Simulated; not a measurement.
# SeTm, r2SCAN +U: a self-consistent calculation at fixed positions

Program: an electronic-structure code (development build), plane waves with its own PAW datasets. The cell matches entry 1538171 of the Crystallography Open Database, at 1.061 times its volume per atom.

## Input

Lengths are in Å, energies in eV and positions fractional. Keys for the starting density, mixing and convergence are left out.

```yaml
crystal:
  lattice:
    - [0.0, 2.876573, 2.876573]
    - [2.876573, 0.0, 2.876573]
    - [2.876573, 2.876573, 0.0]
  atoms:
    - { symbol: Se, position: [0.0, 0.0, 0.0] }
    - { symbol: Tm, position: [0.5, 0.5, 0.5] }
kpoints:
  mp_grid: { grid: [5, 5, 5], shift: [0.0, 0.0, 0.0] }
magnetization:
  spin_polarized: false
scf:
  occupations: { method: fermi_dirac, width: 0.0754 }
hamiltonian:
  pseudopotentials: { kind: paw }
  xc: r2scan
  hubbard:
    projectors: all-electron-ortho-atomic
    sites: [{ species: Tm, l: f, u_eff: 4.27 }]
basis:
  ecutwfc: 500
```

## Result

- Free energy: -18403.2311 eV per cell, -9201.6156 eV per atom (its zero depends on the PAW datasets)
- Energy extrapolated to zero smearing: -18403.1821 eV per cell
- Valence electrons: 39
- k-points at the start of the run: 63 (the crystal's symmetry wasn't imposed)
- Spin: not polarised

Electrons near each atom are the smooth valence density's integral over a sphere (radii in Å: Se 1.40, Tm 1.40). The spheres may overlap, only waves up to 11 Å⁻¹ are summed, and the values aren't ionic charges.

| Atom | Electrons |
|---|---|
| Se 1 | 15.21 |
| Tm 2 | 20.89 |

Eigenvalues of the Hubbard occupation matrices (for one spin):

- Tm 2 4f: 0.43 0.99 0.99 1.00 1.00 1.00 1.00

Long-wave Fourier components of the smooth valence density, as its integral over the cell times exp(-iG·r), in electrons:

| h k l | d, Å | Re | Im |
|---|---|---|---|
| 0 0 1 | 3.322 | -5.05 | 0.00 |
| 0 1 0 | 3.322 | -5.05 | 0.00 |
| 1 0 0 | 3.322 | -5.05 | 0.00 |
| 1 1 1 | 3.322 | -5.05 | 0.00 |
| 0 1 1 | 2.877 | 26.1 | 0.00 |
| 1 0 1 | 2.877 | 26.1 | 0.00 |
| 1 1 0 | 2.877 | 26.1 | 0.00 |
| 0 1 -1 | 2.034 | 19.8 | 0.00 |
| 1 0 -1 | 2.034 | 19.8 | 0.00 |
| 1 1 2 | 2.034 | 19.8 | 0.00 |
| 1 2 1 | 2.034 | 19.8 | 0.00 |
| 1 -1 0 | 2.034 | 19.8 | 0.00 |
| 2 1 1 | 2.034 | 19.8 | 0.00 |
| 0 1 2 | 1.735 | -3.42 | 0.00 |

This state isn't known to be the ground state.
